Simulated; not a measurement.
# Eu3Rh7B2, r2SCAN: a self-consistent calculation at fixed positions

Program: an electronic-structure code (development build), plane waves with its own PAW datasets. The cell is a known structure type with other elements put in, then strained and with its atoms displaced. It was generated, and needn't be a real material.

## Input

Lengths are in Å, energies in eV and positions fractional. Keys for the starting density, mixing and convergence are left out.

```yaml
crystal:
  lattice:
    - [5.368528, 0.012037, 0.047003]
    - [-2.67384, 4.475514, 0.02017]
    - [-2.616126, 1.557197, 7.132741]
  atoms:
    - { symbol: Eu, position: [0.156549, 0.865787, 0.439179] }
    - { symbol: Eu, position: [0.866025, 0.178595, 0.558649] }
    - { symbol: Eu, position: [0.993967, 0.99975, 0.998606] }
    - { symbol: Rh, position: [0.561242, 0.423168, 0.196503] }
    - { symbol: Rh, position: [0.545871, 0.929209, 0.19412] }
    - { symbol: Rh, position: [0.085128, 0.439842, 0.177352] }
    - { symbol: Rh, position: [0.41753, 0.588919, 0.795551] }
    - { symbol: Rh, position: [0.934987, 0.543692, 0.804519] }
    - { symbol: Rh, position: [0.452076, 0.061809, 0.825033] }
    - { symbol: Rh, position: [0.510117, 0.508742, 0.504851] }
    - { symbol: B, position: [0.336046, 0.667506, 0.997434] }
    - { symbol: B, position: [0.696762, 0.34648, 0.003043] }
kpoints:
  mp_grid: { grid: [4, 4, 3], shift: [0.5, 0.5, 0.5] }
magnetization:
  spin_polarized: false
scf:
  occupations: { method: gaussian, width: 0.0163 }
hamiltonian:
  pseudopotentials: { kind: paw }
  xc: r2scan
basis:
  ecutwfc: 500
```

## Result

- Free energy: -71544.0599 eV per cell, -5962.0050 eV per atom (its zero depends on the PAW datasets)
- Energy extrapolated to zero smearing: -71544.0591 eV per cell
- Valence electrons: 176
- k-points at the start of the run: 24
- Spin: not polarised

Electrons near each atom are the smooth valence density's integral over a sphere (radii in Å: Eu 1.40, Rh 1.40, B 1.15). The spheres may overlap, only waves up to 11 Å⁻¹ are summed, and the values aren't ionic charges.

| Atom | Electrons |
|---|---|
| Eu 1 | 14.91 |
| Eu 2 | 14.90 |
| Eu 3 | 14.97 |
| Rh 4 | 16.80 |
| Rh 5 | 16.89 |
| Rh 6 | 17.03 |
| Rh 7 | 16.84 |
| Rh 8 | 16.94 |
| Rh 9 | 17.02 |
| Rh 10 | 16.43 |
| B 11 | 4.04 |
| B 12 | 3.66 |

Long-wave Fourier components of the smooth valence density, as its integral over the cell times exp(-iG·r), in electrons:

| h k l | d, Å | Re | Im |
|---|---|---|---|
| 0 0 1 | 7.140 | 10.8 | 0.59 |
| 1 0 0 | 4.534 | -13.8 | -2.94 |
| 1 -1 -1 | 4.489 | -10.5 | 6.74 |
| 0 1 0 | 4.369 | -13.8 | -0.80 |
| 1 -1 0 | 4.232 | -8.19 | 4.09 |
| 1 0 -1 | 4.199 | 1.60 | -3.72 |
| 0 1 1 | 4.162 | 0.54 | -2.50 |
| 0 0 2 | 3.570 | -10.2 | -1.27 |
| 1 0 1 | 3.540 | 1.72 | 1.20 |
| 1 -1 -2 | 3.479 | 2.94 | 0.14 |
| 0 1 -1 | 3.404 | 6.61 | 1.94 |
| 1 -1 1 | 3.142 | -2.29 | -1.91 |
| 0 1 2 | 3.127 | 5.48 | 4.31 |
| 1 0 -2 | 3.100 | 9.35 | 3.07 |

This state isn't known to be the ground state.
